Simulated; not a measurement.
# Si2Ga8Co2, r2SCAN: a self-consistent calculation at fixed positions

Program: an electronic-structure code (development build), plane waves with its own PAW datasets. The cell is a slab in vacuum. It was generated, and needn't be a real material.

## Input

Lengths are in Å, energies in eV and positions fractional. Keys for the starting density, mixing and convergence are left out.

```yaml
crystal:
  lattice:
    - [7.872435, 0.0, 0.0]
    - [-0.011353, -6.267538, 0.0]
    - [0.0, 0.0, 20.33823436]
  atoms:
    - { symbol: Si, position: [0.86718, 0.740003, 0.53883499] }
    - { symbol: Si, position: [0.302181, 0.260389, 0.49714714] }
    - { symbol: Ga, position: [0.666002, 0.08604, 0.44228357] }
    - { symbol: Ga, position: [0.509179, 0.558111, 0.58206795] }
    - { symbol: Ga, position: [0.498619, 0.977292, 0.57179627] }
    - { symbol: Ga, position: [0.651065, 0.45079, 0.45559189] }
    - { symbol: Ga, position: [0.198689, 0.755445, 0.5086953] }
    - { symbol: Ga, position: [0.911189, 0.270999, 0.52237805] }
    - { symbol: Co, position: [0.490611, 0.768141, 0.47315081] }
    - { symbol: Co, position: [0.633343, 0.243998, 0.56102238] }
    - { symbol: Ga, position: [0.024883, 0.998758, 0.41890488] }
    - { symbol: Ga, position: [0.994267, 0.515436, 0.41793205] }
kpoints:
  mp_grid: { grid: [3, 3, 1], shift: [0.0, 0.5, 0.0] }
magnetization:
  spin_polarized: false
scf:
  occupations: { method: fermi_dirac }
  lower_state_search: "off"
hamiltonian:
  pseudopotentials: { kind: paw }
  xc: r2scan
efield:
  axis: 3
  dipole_correction: true
basis:
  ecutwfc: 500
```

## Result

- Free energy: -41852.3747 eV per cell, -3487.6979 eV per atom (its zero depends on the PAW datasets)
- Energy extrapolated to zero smearing: -41852.2264 eV per cell
- Valence electrons: 146
- k-points at the start of the run: 5
- Spin: not polarised

Electrons near each atom are the smooth valence density's integral over a sphere (radii in Å: Si 1.40, Ga 1.40, Co 1.39). The spheres may overlap, only waves up to 11 Å⁻¹ are summed, and the values aren't ionic charges.

| Atom | Electrons |
|---|---|
| Si 1 | 2.80 |
| Si 2 | 2.76 |
| Ga 3 | 12.01 |
| Ga 4 | 11.98 |
| Ga 5 | 12.43 |
| Ga 6 | 12.15 |
| Ga 7 | 11.87 |
| Ga 8 | 11.94 |
| Co 9 | 16.57 |
| Co 10 | 17.10 |
| Ga 11 | 11.66 |
| Ga 12 | 11.72 |

Long-wave Fourier components of the smooth valence density, as its integral over the cell times exp(-iG·r), in electrons:

| h k l | d, Å | Re | Im |
|---|---|---|---|
| 0 0 1 | 20.338 | -135 | -1.91 |
| 0 0 2 | 10.169 | 106 | 3.37 |
| 1 0 0 | 7.872 | -25.1 | 24.9 |
| 1 0 1 | 7.342 | 23.5 | -40.7 |
| 1 0 -1 | 7.342 | 23.9 | -4.87 |
| 0 0 3 | 6.779 | -65.5 | -4.14 |
| 0 1 0 | 6.268 | 0.44 | -2.57 |
| 1 0 2 | 6.225 | -19.7 | 46.4 |
| 1 0 -2 | 6.225 | -19.9 | -12.6 |
| 0 1 1 | 5.990 | 3.00 | 0.88 |
| 0 1 -1 | 5.990 | -3.95 | 3.03 |
| 0 1 2 | 5.335 | -6.40 | 1.44 |
| 0 1 -2 | 5.335 | 7.34 | -1.69 |
| 1 0 3 | 5.137 | 14.3 | -39.2 |

This state isn't known to be the ground state.
